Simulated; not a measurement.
# ZrCaB2O7, r2SCAN: a self-consistent calculation at fixed positions

Program: an electronic-structure code (development build), plane waves with its own PAW datasets. The cell is a known structure type with other elements put in, then strained and with its atoms displaced. It was generated, and needn't be a real material.

## Input

Lengths are in Å, energies in eV and positions fractional. Keys for the starting density, mixing and convergence are left out.

```yaml
crystal:
  lattice:
    - [3.237818, 4.060856, 0.028486]
    - [3.212711, -4.040989, -0.036964]
    - [0.899507, -0.031932, -4.290813]
  atoms:
    - { symbol: Zr, position: [0.310384, 0.690808, 0.520959] }
    - { symbol: Ca, position: [0.711232, 0.291321, 0.499245] }
    - { symbol: B, position: [0.203785, 0.222711, 0.103439] }
    - { symbol: B, position: [0.782357, 0.793782, 0.931058] }
    - { symbol: O, position: [0.957093, 0.067176, 0.997315] }
    - { symbol: O, position: [0.381552, 0.364645, 0.777769] }
    - { symbol: O, position: [0.626126, 0.620326, 0.212218] }
    - { symbol: O, position: [0.345588, 0.035049, 0.264492] }
    - { symbol: O, position: [0.966841, 0.651471, 0.722622] }
    - { symbol: O, position: [0.114235, 0.41253, 0.294828] }
    - { symbol: O, position: [0.588827, 0.887541, 0.710064] }
kpoints:
  mp_grid: { grid: [4, 4, 4], shift: [0.5, 0.5, 0.5] }
magnetization:
  spin_polarized: false
scf:
  occupations: { method: gaussian, width: 0.0223 }
  lower_state_search: "off"
hamiltonian:
  pseudopotentials: { kind: paw }
  xc: r2scan
basis:
  ecutwfc: 500
```

## Result

- Free energy: -10317.1678 eV per cell, -937.9243 eV per atom (its zero depends on the PAW datasets)
- Energy extrapolated to zero smearing: -10317.1664 eV per cell
- Valence electrons: 70
- k-points at the start of the run: 32
- Spin: not polarised

Electrons near each atom are the smooth valence density's integral over a sphere (radii in Å: Zr 1.40, Ca 1.40, B 1.15, O 0.95). The spheres may overlap, only waves up to 11 Å⁻¹ are summed, and the values aren't ionic charges.

| Atom | Electrons |
|---|---|
| Zr 1 | 11.26 |
| Ca 2 | 9.03 |
| B 3 | 4.42 |
| B 4 | 4.08 |
| O 5 | 5.77 |
| O 6 | 5.77 |
| O 7 | 5.84 |
| O 8 | 5.87 |
| O 9 | 5.85 |
| O 10 | 5.87 |
| O 11 | 5.87 |

Long-wave Fourier components of the smooth valence density, as its integral over the cell times exp(-iG·r), in electrons:

| h k l | d, Å | Re | Im |
|---|---|---|---|
| 1 0 0 | 5.002 | -5.03 | -3.06 |
| 0 1 0 | 4.956 | -5.25 | 2.03 |
| 0 0 1 | 4.289 | -8.99 | 0.82 |
| 1 -1 0 | 4.051 | -1.36 | 5.04 |
| 0 1 1 | 3.561 | 2.10 | -2.48 |
| 1 0 1 | 3.535 | 2.80 | 1.63 |
| 1 1 0 | 3.156 | -1.56 | -0.80 |
| 1 0 -1 | 3.034 | 10.6 | 2.48 |
| 0 1 -1 | 2.998 | 12.2 | -2.30 |
| 1 -1 -1 | 2.969 | 17.7 | 1.31 |
| 1 -1 1 | 2.921 | 16.7 | -0.28 |
| 1 1 1 | 2.837 | -18.5 | -0.31 |
| 2 0 0 | 2.501 | -0.89 | 0.61 |
| 2 -1 0 | 2.491 | 1.95 | 1.44 |

This state isn't known to be the ground state.
